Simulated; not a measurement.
# NbBr5, PBE: a self-consistent calculation at fixed positions

Program: an electronic-structure code (development build), plane waves with its own PAW datasets. The system is an isolated atom, molecule or cluster in a periodic box.

## Input

Lengths are in Å, energies in eV and positions fractional. Keys for the starting density, mixing and convergence are left out.

```yaml
crystal:
  lattice:
    - [12.486613, 0.0, 0.0]
    - [0.0, 12.486613, 0.0]
    - [0.0, 0.0, 12.486613]
  atoms:
    - { symbol: Nb, position: [0.5, 0.5, 0.5] }
    - { symbol: Br, position: [0.711053927, 0.5, 0.5] }
    - { symbol: Br, position: [0.394473037, 0.682778062, 0.5] }
    - { symbol: Br, position: [0.394473037, 0.317221938, 0.5] }
    - { symbol: Br, position: [0.5, 0.5, 0.711053927] }
    - { symbol: Br, position: [0.5, 0.5, 0.288946073] }
kpoints:
  mp_grid: { grid: [1, 1, 1], shift: [0.0, 0.0, 0.0] }
magnetization:
  spin_polarized: false
scf:
  occupations: { method: gaussian, width: 0.0107 }
  lower_state_search: "off"
hamiltonian:
  pseudopotentials: { kind: paw }
  xc: pbe
total_charge: -1
basis:
  ecutwfc: 420
```

## Result

- Free energy: -18476.1275 eV per cell, -3079.3546 eV per atom (its zero depends on the PAW datasets)
- Energy extrapolated to zero smearing: -18476.1227 eV per cell
- Valence electrons: 49
- k-points at the start of the run: 1
- Spin: not polarised

Electrons near each atom are the smooth valence density's integral over a sphere (radii in Å: Nb 1.40, Br 1.40). The spheres may overlap, only waves up to 11 Å⁻¹ are summed, and the values aren't ionic charges.

| Atom | Electrons |
|---|---|
| Nb 1 | 10.97 |
| Br 2 | 6.03 |
| Br 3 | 6.03 |
| Br 4 | 6.03 |
| Br 5 | 6.05 |
| Br 6 | 6.05 |

Long-wave Fourier components of the smooth valence density, as its integral over the cell times exp(-iG·r), in electrons:

| h k l | d, Å | Re | Im |
|---|---|---|---|
| 0 0 1 | 12.487 | -35.9 | 0.00 |
| 0 1 0 | 12.487 | -38.3 | 0.00 |
| 1 0 0 | 12.487 | -38.3 | -1.78 |
| 0 1 1 | 8.829 | 26.5 | 0.00 |
| 0 1 -1 | 8.829 | 26.5 | 0.00 |
| 1 0 1 | 8.829 | 26.5 | 1.68 |
| 1 0 -1 | 8.829 | 26.5 | 1.68 |
| 1 1 0 | 8.829 | 30.3 | -3.01 |
| 1 -1 0 | 8.829 | 30.3 | -3.01 |
| 1 1 1 | 7.209 | -19.5 | 2.84 |
| 1 1 -1 | 7.209 | -19.5 | 2.84 |
| 1 -1 1 | 7.209 | -19.5 | 2.84 |
| 1 -1 -1 | 7.209 | -19.5 | 2.84 |
| 0 0 2 | 6.243 | 17.5 | 0.00 |

This state isn't known to be the ground state.
